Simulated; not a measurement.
# K2Fe4S6, PBE: a self-consistent calculation at fixed positions

Program: an electronic-structure code (development build), plane waves with its own PAW datasets. The cell matches entry 9013453 of the Crystallography Open Database, at 1.029 times its volume per atom.

## Input

Lengths are in Å, energies in eV and positions fractional. Keys for the starting density, mixing and convergence are left out.

```yaml
crystal:
  lattice:
    - [4.564465, 5.568229, 0.0]
    - [4.564465, -5.568229, 0.0]
    - [0.0, 0.0, -5.470099]
  atoms:
    - { symbol: K, position: [0.6744, 0.3256, 0.75] }
    - { symbol: K, position: [0.3256, 0.6744, 0.25] }
    - { symbol: Fe, position: [0.8488, 0.8488, 0.0] }
    - { symbol: Fe, position: [0.1512, 0.1512, 0.5] }
    - { symbol: Fe, position: [0.1512, 0.1512, 0.0] }
    - { symbol: Fe, position: [0.8488, 0.8488, 0.5] }
    - { symbol: S, position: [0.1159, 0.8841, 0.75] }
    - { symbol: S, position: [0.8841, 0.1159, 0.25] }
    - { symbol: S, position: [0.6007, 0.8303, 0.75] }
    - { symbol: S, position: [0.3993, 0.1697, 0.25] }
    - { symbol: S, position: [0.8303, 0.6007, 0.25] }
    - { symbol: S, position: [0.1697, 0.3993, 0.75] }
kpoints:
  mp_grid: { grid: [3, 3, 4], shift: [0.0, 0.0, 0.5] }
magnetization:
  spin_polarized: false
scf:
  occupations: { method: gaussian, width: 0.2614 }
  lower_state_search: "off"
hamiltonian:
  pseudopotentials: { kind: paw }
  xc: pbe
basis:
  ecutwfc: 420
```

## Result

- Free energy: -26416.7368 eV per cell, -2201.3947 eV per atom (its zero depends on the PAW datasets)
- Energy extrapolated to zero smearing: -26416.5684 eV per cell
- Valence electrons: 118
- k-points at the start of the run: 8
- Spin: not polarised

Electrons near each atom are the smooth valence density's integral over a sphere (radii in Å: K 1.40, Fe 1.40, S 1.32). The spheres may overlap, only waves up to 11 Å⁻¹ are summed, and the values aren't ionic charges.

| Atom | Electrons |
|---|---|
| K 1 | 7.79 |
| K 2 | 7.79 |
| Fe 3 | 15.90 |
| Fe 4 | 15.90 |
| Fe 5 | 15.90 |
| Fe 6 | 15.90 |
| S 7 | 5.39 |
| S 8 | 5.39 |
| S 9 | 5.31 |
| S 10 | 5.31 |
| S 11 | 5.31 |
| S 12 | 5.31 |

Long-wave Fourier components of the smooth valence density, as its integral over the cell times exp(-iG·r), in electrons:

| h k l | d, Å | Re | Im |
|---|---|---|---|
| 0 1 0 | 7.060 | 31.8 | 0.00 |
| 1 0 0 | 7.060 | 31.8 | 0.00 |
| 1 -1 0 | 5.568 | 52.3 | 0.00 |
| 1 1 0 | 4.564 | -11.4 | 0.00 |
| 0 1 1 | 4.324 | 3.87 | 0.00 |
| 0 1 -1 | 4.324 | -3.87 | 0.00 |
| 1 0 1 | 4.324 | -3.87 | 0.00 |
| 1 0 -1 | 4.324 | 3.87 | 0.00 |
| 1 -1 1 | 3.902 | 2.48 | 0.00 |
| 1 -1 -1 | 3.902 | -2.48 | 0.00 |
| 0 2 0 | 3.530 | -23.4 | 0.00 |
| 2 0 0 | 3.530 | -23.4 | 0.00 |
| 1 -2 0 | 3.439 | 37.4 | 0.00 |
| 2 -1 0 | 3.439 | 37.4 | 0.00 |

This state isn't known to be the ground state.
